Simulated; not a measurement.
# Tl4Zr2S6, PBE: a self-consistent calculation at fixed positions

Program: an electronic-structure code (development build), plane waves with its own PAW datasets. The cell is a slab in vacuum. It was generated, and needn't be a real material.

## Input

Lengths are in Å, energies in eV and positions fractional. Keys for the starting density, mixing and convergence are left out.

```yaml
crystal:
  lattice:
    - [8.020115, 0.0, 0.0]
    - [0.058793, 3.682776, 0.0]
    - [0.0, 0.0, 25.10947201]
  atoms:
    - { symbol: Tl, position: [0.925631, 0.158184, 0.6033423] }
    - { symbol: Tl, position: [0.850367, 0.684193, 0.47702113] }
    - { symbol: Tl, position: [0.736645, 0.257849, 0.34289933] }
    - { symbol: Tl, position: [0.232942, 0.714502, 0.33851767] }
    - { symbol: Zr, position: [0.326741, 0.19265, 0.47851295] }
    - { symbol: Zr, position: [0.448122, 0.611086, 0.60326306] }
    - { symbol: S, position: [0.072339, 0.195252, 0.41995033] }
    - { symbol: S, position: [0.701716, 0.624779, 0.66148233] }
    - { symbol: S, position: [0.295432, 0.137141, 0.6511853] }
    - { symbol: S, position: [0.486531, 0.704617, 0.42405329] }
    - { symbol: S, position: [0.583351, 0.18822, 0.54541447] }
    - { symbol: S, position: [0.194096, 0.711145, 0.53761474] }
kpoints:
  mp_grid: { grid: [3, 5, 1], shift: [0.5, 0.5, 0.0] }
magnetization:
  spin_polarized: false
scf:
  occupations: { method: fermi_dirac }
  lower_state_search: "off"
hamiltonian:
  pseudopotentials: { kind: paw }
  xc: pbe
efield:
  axis: 3
  dipole_correction: true
  amplitude: -0.154
basis:
  ecutwfc: 420
```

## Result

- Free energy: -59566.3806 eV per cell, -4963.8651 eV per atom (its zero depends on the PAW datasets)
- Energy extrapolated to zero smearing: -59566.3264 eV per cell
- Valence electrons: 112
- k-points at the start of the run: 8
- Spin: not polarised

Electrons near each atom are the smooth valence density's integral over a sphere (radii in Å: Tl 1.40, Zr 1.40, S 1.32). The spheres may overlap, only waves up to 11 Å⁻¹ are summed, and the values aren't ionic charges.

| Atom | Electrons |
|---|---|
| Tl 1 | 11.16 |
| Tl 2 | 11.18 |
| Tl 3 | 11.12 |
| Tl 4 | 11.16 |
| Zr 5 | 9.95 |
| Zr 6 | 10.12 |
| S 7 | 5.30 |
| S 8 | 5.16 |
| S 9 | 5.31 |
| S 10 | 5.31 |
| S 11 | 5.46 |
| S 12 | 5.40 |

Long-wave Fourier components of the smooth valence density, as the integral over the cell of the density times exp(-iG·r), in electrons:

| h k l | d, Å | Re | Im |
|---|---|---|---|
| 0 0 1 | 25.110 | -86.5 | -2.68 |
| 0 0 2 | 12.555 | 30.8 | -0.52 |
| 0 0 3 | 8.370 | 12.9 | 7.21 |
| 1 0 0 | 8.019 | -3.87 | -3.31 |
| 1 0 1 | 7.639 | 0.22 | -0.44 |
| 1 0 -1 | 7.639 | 4.83 | 6.94 |
| 1 0 2 | 6.758 | 2.77 | 1.49 |
| 1 0 -2 | 6.758 | -2.24 | -7.61 |
| 0 0 4 | 6.277 | -20.2 | -8.60 |
| 1 0 3 | 5.790 | -3.07 | 0.06 |
| 1 0 -3 | 5.790 | -1.09 | 5.28 |
| 0 0 5 | 5.022 | 1.49 | -0.72 |
| 1 0 4 | 4.943 | 1.57 | -1.50 |
| 1 0 -4 | 4.943 | 1.93 | -2.43 |

This state isn't known to be the ground state.
